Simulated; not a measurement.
# Cr7O6, PBE: a self-consistent calculation at fixed positions

Program: an electronic-structure code (development build), plane waves with its own PAW datasets. The system is an isolated atom, molecule or cluster in a periodic box.

## Input

Lengths are in Å, energies in eV and positions fractional. Keys for the starting density, mixing and convergence are left out.

```yaml
crystal:
  lattice:
    - [15.007295, 0.0, 0.0]
    - [0.0, 15.086272, 0.0]
    - [0.0, 0.0, 14.318569]
  atoms:
    - { symbol: Cr, position: [0.436136972, 0.573570476, 0.32826067] }
    - { symbol: Cr, position: [0.435939998, 0.688443698, 0.496365753] }
    - { symbol: Cr, position: [0.498611681, 0.499958694, 0.500786337] }
    - { symbol: Cr, position: [0.562766723, 0.426274019, 0.67173933] }
    - { symbol: Cr, position: [0.313195891, 0.548307302, 0.488850579] }
    - { symbol: Cr, position: [0.552848943, 0.311556302, 0.504416231] }
    - { symbol: O, position: [0.581062072, 0.419377745, 0.435067176] }
    - { symbol: O, position: [0.517651853, 0.600377997, 0.422825827] }
    - { symbol: O, position: [0.597007583, 0.526385936, 0.591021193] }
    - { symbol: O, position: [0.415476707, 0.585134902, 0.565944139] }
    - { symbol: O, position: [0.398830192, 0.474091837, 0.409801119] }
    - { symbol: O, position: [0.468928404, 0.403842692, 0.582434018] }
    - { symbol: Cr, position: [0.686804109, 0.461183316, 0.517412444] }
kpoints:
  mp_grid: { grid: [1, 1, 1], shift: [0.0, 0.0, 0.0] }
magnetization:
  spin_polarized: false
scf:
  occupations: { method: fermi_dirac }
  lower_state_search: "off"
hamiltonian:
  pseudopotentials: { kind: paw }
  xc: pbe
basis:
  ecutwfc: 420
```

## Result

- Free energy: -27023.2243 eV per cell, -2078.7096 eV per atom (its zero depends on the PAW datasets)
- Energy extrapolated to zero smearing: -27022.4053 eV per cell
- Valence electrons: 134
- k-points at the start of the run: 1
- Spin: not polarised

Electrons near each atom are the smooth valence density's integral over a sphere (radii in Å: Cr 1.40, O 0.95). The spheres may overlap, only waves up to 11 Å⁻¹ are summed, and the values aren't ionic charges.

| Atom | Electrons |
|---|---|
| Cr 1 | 13.35 |
| Cr 2 | 13.25 |
| Cr 3 | 14.30 |
| Cr 4 | 13.26 |
| Cr 5 | 13.14 |
| Cr 6 | 13.03 |
| O 7 | 5.60 |
| O 8 | 5.65 |
| O 9 | 5.61 |
| O 10 | 5.64 |
| O 11 | 5.58 |
| O 12 | 5.60 |
| Cr 13 | 13.09 |

Long-wave Fourier components of the smooth valence density, as its integral over the cell times exp(-iG·r), in electrons:

| h k l | d, Å | Re | Im |
|---|---|---|---|
| 0 1 0 | 15.086 | -107 | 1.05 |
| 1 0 0 | 15.007 | -107 | -1.86 |
| 0 0 1 | 14.319 | -113 | 0.92 |
| 1 1 0 | 10.640 | 104 | 0.71 |
| 1 -1 0 | 10.640 | 61.9 | 1.16 |
| 0 1 1 | 10.386 | 99.9 | -1.88 |
| 0 1 -1 | 10.386 | 76.4 | -0.25 |
| 1 0 1 | 10.360 | 75.9 | 1.13 |
| 1 0 -1 | 10.360 | 100 | 2.31 |
| 1 1 1 | 8.540 | -84.5 | -0.12 |
| 1 1 -1 | 8.540 | -85.4 | -1.04 |
| 1 -1 1 | 8.540 | -26.7 | -0.54 |
| 1 -1 -1 | 8.540 | -70.2 | -1.64 |
| 0 2 0 | 7.543 | 52.3 | -1.57 |

This state isn't known to be the ground state.
